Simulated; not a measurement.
# Lu2O6B2, r2SCANh: a self-consistent calculation at fixed positions

Program: an electronic-structure code (development build), plane waves with its own PAW datasets. The cell is strained, with displaced atoms. It was generated, and needn't be a real material.

## Input

Lengths are in Å, energies in eV and positions fractional. Keys for the starting density, mixing and convergence are left out.

```yaml
crystal:
  lattice:
    - [2.484486, 4.311652, -0.015113]
    - [-2.520029, 4.332173, 0.000589]
    - [-2.525445, 1.441675, 5.466309]
  atoms:
    - { symbol: Lu, position: [0.995661, 0.003762, 0.004879] }
    - { symbol: Lu, position: [0.499049, 0.007027, 0.504324] }
    - { symbol: O, position: [0.983019, 0.772482, 0.740991] }
    - { symbol: O, position: [0.258947, 0.220049, 0.756151] }
    - { symbol: O, position: [0.532979, 0.498377, 0.747691] }
    - { symbol: O, position: [0.035514, 0.224391, 0.249554] }
    - { symbol: O, position: [0.743903, 0.781445, 0.255157] }
    - { symbol: O, position: [0.475938, 0.503883, 0.240246] }
    - { symbol: B, position: [0.239129, 0.497157, 0.75941] }
    - { symbol: B, position: [0.731408, 0.513679, 0.231811] }
kpoints:
  mp_grid: { grid: [3, 3, 2], shift: [0, 0, 0] }
magnetization:
  spin_polarized: false
scf:
  occupations: { method: gaussian, width: 0.0317 }
hamiltonian:
  pseudopotentials: { kind: paw }
  xc: r2scanh
basis:
  ecutwfc: 500
```

## Result

The hybrid ran on the mesh above. Its free energy and density were then corrected to a 4×5×4 mesh, by adding the change that an r2SCAN run showed between the two meshes.

- Free energy: -33224.3424 eV per cell, -3322.4342 eV per atom (its zero depends on the PAW datasets)
- Valence electrons: 92
- k-points at the start of the run: 10
- Spin: not polarised

Electrons near each atom are the smooth valence density's integral over a sphere (radii in Å: Lu 1.40, O 0.95, B 1.15). The spheres may overlap, only waves up to 11 Å⁻¹ are summed, and the values aren't ionic charges.

| Atom | Electrons |
|---|---|
| Lu 1 | 22.84 |
| Lu 2 | 22.86 |
| O 3 | 6.01 |
| O 4 | 5.96 |
| O 5 | 5.87 |
| O 6 | 5.88 |
| O 7 | 5.88 |
| O 8 | 6.01 |
| B 9 | 5.50 |
| B 10 | 5.18 |

Long-wave Fourier components of the smooth valence density, as the integral over the cell of the density times exp(-iG·r), in electrons:

| h k l | d, Å | Re | Im |
|---|---|---|---|
| 0 0 1 | 5.461 | 0.34 | -0.05 |
| 0 1 1 | 4.205 | -0.25 | -0.56 |
| 1 1 0 | 4.182 | -0.26 | 0.59 |
| 1 0 0 | 4.166 | -0.58 | 0.11 |
| 0 1 0 | 3.833 | 28.7 | -1.13 |
| 1 0 -1 | 3.829 | 28.1 | 1.05 |
| 1 1 1 | 3.817 | 28.5 | -1.88 |
| 0 1 2 | 2.986 | 42.9 | -2.42 |
| 1 1 -1 | 2.978 | 42.9 | -0.16 |
| 1 0 1 | 2.960 | 41.7 | -0.52 |
| 0 0 2 | 2.730 | 4.77 | -2.55 |
| 1 0 -2 | 2.619 | 0.06 | 0.59 |
| 0 1 -1 | 2.612 | -0.52 | -0.01 |
| 1 1 2 | 2.607 | 0.46 | -0.52 |

This state isn't known to be the ground state.
